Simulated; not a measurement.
# Pr2Si4Os4, r2SCAN: a self-consistent calculation at fixed positions

Program: an electronic-structure code (development build), plane waves with its own PAW datasets. The cell is strained, with displaced atoms. It was generated, and needn't be a real material.

## Input

Lengths are in Å, energies in eV and positions fractional. Keys for the starting density, mixing and convergence are left out.

```yaml
crystal:
  lattice:
    - [-2.071351, 2.075084, 4.939155]
    - [4.149535, -0.000839, 0.00323]
    - [2.069673, 6.225846, -4.940112]
  atoms:
    - { symbol: Pr, position: [0.002563, 0.9943, 0.998519] }
    - { symbol: Pr, position: [0.509807, 0.00705, 0.492986] }
    - { symbol: Si, position: [0.048209, 0.365594, 0.307027] }
    - { symbol: Si, position: [0.562613, 0.368685, 0.817549] }
    - { symbol: Si, position: [0.437703, 0.643579, 0.175724] }
    - { symbol: Si, position: [0.941063, 0.61803, 0.684778] }
    - { symbol: Os, position: [0.11185, 0.249616, 0.612276] }
    - { symbol: Os, position: [0.619612, 0.247472, 0.116346] }
    - { symbol: Os, position: [0.373357, 0.7495, 0.880956] }
    - { symbol: Os, position: [0.877748, 0.740861, 0.375208] }
kpoints:
  mp_grid: { grid: [4, 5, 3], shift: [0.5, 0.0, 0.0] }
magnetization:
  spin_polarized: false
scf:
  occupations: { method: fermi_dirac }
  lower_state_search: standard
hamiltonian:
  pseudopotentials: { kind: paw }
  xc: r2scan
basis:
  ecutwfc: 500
```

## Result

- Free energy: -62049.3973 eV per cell, -6204.9397 eV per atom (its zero depends on the PAW datasets)
- Energy extrapolated to zero smearing: -62049.1179 eV per cell
- Valence electrons: 106
- k-points at the start of the run: 30
- Spin: not polarised

Electrons near each atom are the smooth valence density's integral over a sphere (radii in Å: Pr 1.40, Si 1.40, Os 1.40). The spheres may overlap, only waves up to 11 Å⁻¹ are summed, and the values aren't ionic charges.

| Atom | Electrons |
|---|---|
| Pr 1 | 10.42 |
| Pr 2 | 10.40 |
| Si 3 | 4.15 |
| Si 4 | 4.04 |
| Si 5 | 4.19 |
| Si 6 | 4.09 |
| Os 7 | 15.13 |
| Os 8 | 15.24 |
| Os 9 | 15.20 |
| Os 10 | 15.17 |

Long-wave Fourier components of the smooth valence density, as the integral over the cell of the density times exp(-iG·r), in electrons:

| h k l | d, Å | Re | Im |
|---|---|---|---|
| 0 0 1 | 7.654 | 0.51 | -1.06 |
| 1 0 0 | 5.160 | 0.82 | 0.83 |
| 1 0 -1 | 4.941 | -33.8 | -1.40 |
| 0 1 0 | 3.828 | 9.47 | -0.12 |
| 0 0 2 | 3.827 | 13.9 | 0.73 |
| 1 0 1 | 3.826 | 6.41 | -0.58 |
| 1 -1 -1 | 3.824 | 9.63 | -0.89 |
| 0 1 1 | 3.648 | 0.62 | 1.00 |
| 1 -1 0 | 3.647 | -1.60 | -0.33 |
| 1 0 -2 | 3.569 | -0.75 | -0.08 |
| 0 1 -1 | 3.236 | 0.34 | 1.08 |
| 1 -1 -2 | 3.232 | -1.16 | 1.05 |
| 1 -1 1 | 2.935 | -20.8 | -1.08 |
| 0 1 2 | 2.934 | -20.7 | -1.67 |

This state isn't known to be the ground state. Spin polarisation was switched off, and a magnetic state may lie much lower.
